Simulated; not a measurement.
# Li6Sn6, a composed functional: a self-consistent calculation at fixed positions

Program: an electronic-structure code (development build), plane waves with its own PAW datasets. The cell is a slab in vacuum. It was generated, and needn't be a real material.

## Input

Lengths are in Å, energies in eV and positions fractional. Keys for the starting density, mixing and convergence are left out.

```yaml
crystal:
  lattice:
    - [5.206236, 0.0, 0.0]
    - [-1.908707, -7.598757, 0.0]
    - [0.0, 0.0, 22.01608266]
  atoms:
    - { symbol: Li, position: [0.274748, 0.428957, 0.45686289] }
    - { symbol: Li, position: [0.256872, 0.385283, 0.6139186] }
    - { symbol: Li, position: [0.796412, 0.663791, 0.45219093] }
    - { symbol: Li, position: [0.714298, 0.673285, 0.60693319] }
    - { symbol: Sn, position: [0.176825, 0.66684, 0.39213134] }
    - { symbol: Sn, position: [0.260981, 0.688929, 0.53475488] }
    - { symbol: Sn, position: [0.857125, 0.388467, 0.3860814] }
    - { symbol: Sn, position: [0.772176, 0.388536, 0.53312538] }
    - { symbol: Li, position: [0.539362, 0.011224, 0.45803576] }
    - { symbol: Li, position: [0.485281, 0.002908, 0.61239468] }
    - { symbol: Sn, position: [0.054851, 0.055752, 0.40592462] }
    - { symbol: Sn, position: [0.982988, 0.023429, 0.5232643] }
kpoints:
  mp_grid: { grid: [4, 3, 1], shift: [0.0, 0.5, 0.0] }
magnetization:
  spin_polarized: false
scf:
  occupations: { method: fermi_dirac }
  lower_state_search: "off"
hamiltonian:
  pseudopotentials: { kind: paw }
  xc: { exchange: r2scan, correlation: pbe }
efield:
  axis: 3
  dipole_correction: true
  amplitude: -0.273
basis:
  ecutwfc: 500
```

## Result

- Free energy: -37457.7381 eV per cell, -3121.4782 eV per atom (its zero depends on the PAW datasets)
- Energy extrapolated to zero smearing: -37457.6583 eV per cell
- Valence electrons: 102
- k-points at the start of the run: 7
- Spin: not polarised

Electrons near each atom are the smooth valence density's integral over a sphere (radii in Å: Li 1.40, Sn 1.40). The spheres may overlap, only waves up to 11 Å⁻¹ are summed, and the values aren't ionic charges.

| Atom | Electrons |
|---|---|
| Li 1 | 2.86 |
| Li 2 | 2.38 |
| Li 3 | 2.89 |
| Li 4 | 2.47 |
| Sn 5 | 12.43 |
| Sn 6 | 12.22 |
| Sn 7 | 12.37 |
| Sn 8 | 12.17 |
| Li 9 | 2.60 |
| Li 10 | 2.32 |
| Sn 11 | 12.23 |
| Sn 12 | 12.25 |

Long-wave Fourier components of the smooth valence density, as its integral over the cell times exp(-iG·r), in electrons:

| h k l | d, Å | Re | Im |
|---|---|---|---|
| 0 0 1 | 22.016 | -88.7 | -14.3 |
| 0 0 2 | 11.008 | 55.6 | 19.8 |
| 0 1 0 | 7.599 | -7.80 | 1.72 |
| 0 0 3 | 7.339 | -18.1 | -12.6 |
| 0 1 1 | 7.183 | 4.14 | 0.58 |
| 0 1 -1 | 7.183 | 7.03 | -4.18 |
| 0 1 2 | 6.253 | 1.95 | -0.52 |
| 0 1 -2 | 6.253 | -2.69 | 4.31 |
| 0 0 4 | 5.504 | -8.53 | -3.97 |
| 0 1 3 | 5.279 | -6.97 | -2.26 |
| 0 1 -3 | 5.279 | -2.17 | -1.17 |
| 1 0 0 | 5.049 | 29.5 | -3.70 |
| 1 0 1 | 4.922 | -27.6 | -10.1 |
| 1 0 -1 | 4.922 | -23.1 | 15.9 |

This state isn't known to be the ground state.
